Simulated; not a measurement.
# Se2PrRb, B3LYP: a self-consistent calculation at fixed positions

Program: an electronic-structure code (development build), plane waves with its own PAW datasets. The cell matches entry 4318771 of the Crystallography Open Database, at 1.004 times its volume per atom.

## Input

Lengths are in Å, energies in eV and positions fractional. Keys for the starting density, mixing and convergence are left out.

```yaml
crystal:
  lattice:
    - [2.17928473, 1.25821097, 7.89617688]
    - [-2.17928473, 1.25821097, 7.89617688]
    - [0.0, -2.51642194, 7.89617688]
  atoms:
    - { symbol: Se, position: [0.23421, 0.23421, 0.23421] }
    - { symbol: Se, position: [0.76579, 0.76579, 0.76579] }
    - { symbol: Pr, position: [0.5, 0.5, 0.5], spin: 2.0 }
    - { symbol: Rb, position: [0.0, 0.0, 0.0] }
kpoints:
  mp_grid: { grid: [5, 5, 5], shift: [0, 0, 0] }
magnetization:
  spin_polarized: true
scf:
  occupations: { method: fermi_dirac }
hamiltonian:
  pseudopotentials: { kind: paw }
  xc: b3lyp
basis:
  ecutwfc: 420
```

## Result

- Free energy: -21194.5360 eV per cell, -5298.6340 eV per atom (its zero depends on the PAW datasets)
- Energy extrapolated to zero smearing: -21194.5360 eV per cell
- Valence electrons: 54
- k-points at the start of the run: 19
- Spin: collinear
- Total spin moment of the cell: about 2.0 μB

Electrons near each atom are the smooth valence density's integral over a sphere (radii in Å: Se 1.40, Pr 1.40, Rb 1.40). The spheres may overlap, only waves up to 11 Å⁻¹ are summed, and the values aren't ionic charges. The spin moments are the program's own, from other spheres that don't overlap.

| Atom | Electrons | Spin moment, μB |
|---|---|---|
| Se 1 | 15.14 | -0.02 |
| Se 2 | 15.14 | -0.02 |
| Pr 3 | 10.27 | 2.00 |
| Rb 4 | 7.47 | 0.00 |

Long-wave Fourier components of the smooth valence density, as its integral over the cell times exp(-iG·r), in electrons:

| h k l | d, Å | Re | Im |
|---|---|---|---|
| 1 1 1 | 7.896 | -12.2 | 0.00 |
| 2 2 2 | 3.948 | -8.09 | 0.00 |
| 0 0 1 | 3.728 | 0.60 | 0.00 |
| 0 1 0 | 3.728 | 0.61 | 0.00 |
| 1 0 0 | 3.728 | 0.61 | 0.00 |
| 0 1 1 | 3.596 | -11.9 | 0.00 |
| 1 0 1 | 3.596 | -11.9 | 0.00 |
| 1 1 0 | 3.596 | -11.9 | 0.00 |
| 1 1 2 | 3.183 | 31.6 | 0.00 |
| 1 2 1 | 3.183 | 31.6 | 0.00 |
| 2 1 1 | 3.183 | 31.6 | 0.00 |
| 1 2 2 | 2.952 | 8.97 | 0.00 |
| 2 1 2 | 2.952 | 8.97 | 0.00 |
| 2 2 1 | 2.952 | 8.95 | 0.00 |

This state isn't known to be the ground state. A hybrid can settle in a wrong state on a partly filled d or f shell, so these values are doubtful.
